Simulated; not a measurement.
# MoSe2, a composed functional: a self-consistent calculation at fixed positions

Program: an electronic-structure code (development build), plane waves with its own PAW datasets. The cell is a known structure type with other elements put in, at an estimated volume. It was generated, and needn't be a real material.

## Input

Lengths are in Å, energies in eV and positions fractional. Keys for the starting density, mixing and convergence are left out.

```yaml
crystal:
  lattice:
    - [3.31877086, 0.0, 0.0]
    - [-1.65938493, 2.87414134, 0.0]
    - [-1.65938493, 0.95804745, 6.42488988]
  atoms:
    - { symbol: Mo, position: [0.0, 0.0, 0.0], spin: 2.0 }
    - { symbol: Se, position: [0.2516, 0.7484, 0.7548] }
    - { symbol: Se, position: [0.4151, 0.5849, 0.2453] }
kpoints:
  mp_grid: { grid: [4, 4, 2], shift: [0, 0, 0] }
magnetization:
  spin_polarized: true
scf:
  occupations: { method: fermi_dirac }
hamiltonian:
  pseudopotentials: { kind: paw }
  xc: { exchange: pbesol, correlation: pbesol, exx: { coeff: 0.19 } }
basis:
  ecutwfc: 420
```

## Result

The hybrid ran on the mesh above. Its free energy and density were then corrected to a 6×6×3 mesh, by adding the change that a PBEsol run showed between the two meshes.

- Free energy: -15783.3680 eV per cell, -5261.1227 eV per atom (its zero depends on the PAW datasets)
- Valence electrons: 46
- k-points at the start of the run: 14
- Spin: collinear, with every site's spin moment under 0.01 μB

Electrons near each atom are the smooth valence density's integral over a sphere (radii in Å: Mo 1.40, Se 1.40). The spheres may overlap, only waves up to 11 Å⁻¹ are summed, and the values aren't ionic charges.

| Atom | Electrons |
|---|---|
| Mo 1 | 12.92 |
| Se 2 | 15.25 |
| Se 3 | 15.25 |

Long-wave Fourier components of the smooth valence density, as its integral over the cell times exp(-iG·r), in electrons:

| h k l | d, Å | Re | Im |
|---|---|---|---|
| 0 0 1 | 6.425 | 12.9 | 0.00 |
| 0 0 2 | 3.212 | -14.4 | 0.01 |
| 0 1 0 | 2.843 | -1.88 | 15.8 |
| 1 0 0 | 2.843 | -1.88 | -15.8 |
| 1 -1 -1 | 2.843 | -1.88 | 15.8 |
| 0 1 1 | 2.754 | 1.68 | 9.19 |
| 1 0 -1 | 2.754 | 1.68 | -9.19 |
| 1 -1 0 | 2.754 | 1.68 | 9.19 |
| 1 -1 -2 | 2.468 | 10.4 | -7.62 |
| 0 1 -1 | 2.468 | 10.4 | -7.62 |
| 1 0 1 | 2.468 | 10.4 | 7.62 |
| 0 1 2 | 2.304 | 12.9 | -13.0 |
| 1 0 -2 | 2.304 | 12.9 | 13.0 |
| 1 -1 1 | 2.304 | 12.9 | -13.0 |

This state isn't known to be the ground state.
